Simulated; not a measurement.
# C2Cl2O4Pb2, a composed functional: a self-consistent calculation at fixed positions

Program: an electronic-structure code (development build), plane waves with its own PAW datasets. The cell is strained, with displaced atoms. It was generated, and needn't be a real material.

## Input

Lengths are in Å, energies in eV and positions fractional. Keys for the starting density, mixing and convergence are left out.

```yaml
crystal:
  lattice:
    - [2.935979, 2.926427, -0.014367]
    - [2.96513, -2.955924, 0.062344]
    - [0.777564, 0.118312, -9.115762]
  atoms:
    - { symbol: C, position: [0.635285, 0.358425, 0.501272] }
    - { symbol: C, position: [0.366762, 0.636133, 0.501708] }
    - { symbol: Cl, position: [0.265055, 0.267584, 0.881581] }
    - { symbol: Cl, position: [0.717965, 0.710821, 0.121535] }
    - { symbol: O, position: [0.786528, 0.334922, 0.612292] }
    - { symbol: O, position: [0.663176, 0.206904, 0.3798] }
    - { symbol: O, position: [0.222804, 0.677722, 0.39133] }
    - { symbol: O, position: [0.328618, 0.785977, 0.614398] }
    - { symbol: Pb, position: [0.769129, 0.776613, 0.776724] }
    - { symbol: Pb, position: [0.236612, 0.223393, 0.221692] }
kpoints:
  mp_grid: { grid: [4, 4, 2], shift: [0.5, 0.5, 0.5] }
magnetization:
  spin_polarized: false
scf:
  occupations: { method: fermi_dirac, width: 0.0322 }
  lower_state_search: "off"
hamiltonian:
  pseudopotentials: { kind: paw }
  xc:
    exchange: { pbe: { weight: 1.0, kappa: 0.612, mu: 0.1192 } }
    correlation: pbe
basis:
  ecutwfc: 420
```

## Result

- Free energy: -28295.6537 eV per cell, -2829.5654 eV per atom (its zero depends on the PAW datasets)
- Energy extrapolated to zero smearing: -28295.6537 eV per cell
- Valence electrons: 74
- k-points at the start of the run: 16
- Spin: not polarised

Electrons near each atom are the smooth valence density's integral over a sphere (radii in Å: C 1.06, Cl 1.28, O 0.95, Pb 1.40). The spheres may overlap, only waves up to 11 Å⁻¹ are summed, and the values aren't ionic charges.

| Atom | Electrons |
|---|---|
| C 1 | 5.49 |
| C 2 | 5.87 |
| Cl 3 | 6.17 |
| Cl 4 | 6.17 |
| O 5 | 5.97 |
| O 6 | 5.88 |
| O 7 | 6.00 |
| O 8 | 6.00 |
| Pb 9 | 11.78 |
| Pb 10 | 11.79 |

Long-wave Fourier components of the smooth valence density, as its integral over the cell times exp(-iG·r), in electrons:

| h k l | d, Å | Re | Im |
|---|---|---|---|
| 0 0 1 | 9.119 | -11.0 | -0.08 |
| 0 0 2 | 4.560 | -9.70 | -0.30 |
| 0 1 0 | 4.184 | -4.46 | 0.09 |
| 1 0 0 | 4.134 | -6.22 | -0.32 |
| 1 0 1 | 3.873 | -7.08 | 1.16 |
| 0 1 1 | 3.856 | -7.87 | -0.59 |
| 0 1 -1 | 3.752 | 16.7 | -0.52 |
| 1 0 -1 | 3.667 | 16.6 | -0.89 |
| 1 0 2 | 3.180 | -1.64 | -0.62 |
| 0 1 2 | 3.140 | -2.95 | 1.36 |
| 0 0 3 | 3.040 | -6.43 | 0.27 |
| 0 1 -2 | 3.029 | -8.50 | -0.73 |
| 1 0 -2 | 2.958 | -6.97 | -0.68 |
| 1 1 0 | 2.942 | -3.22 | -0.67 |

This state isn't known to be the ground state.
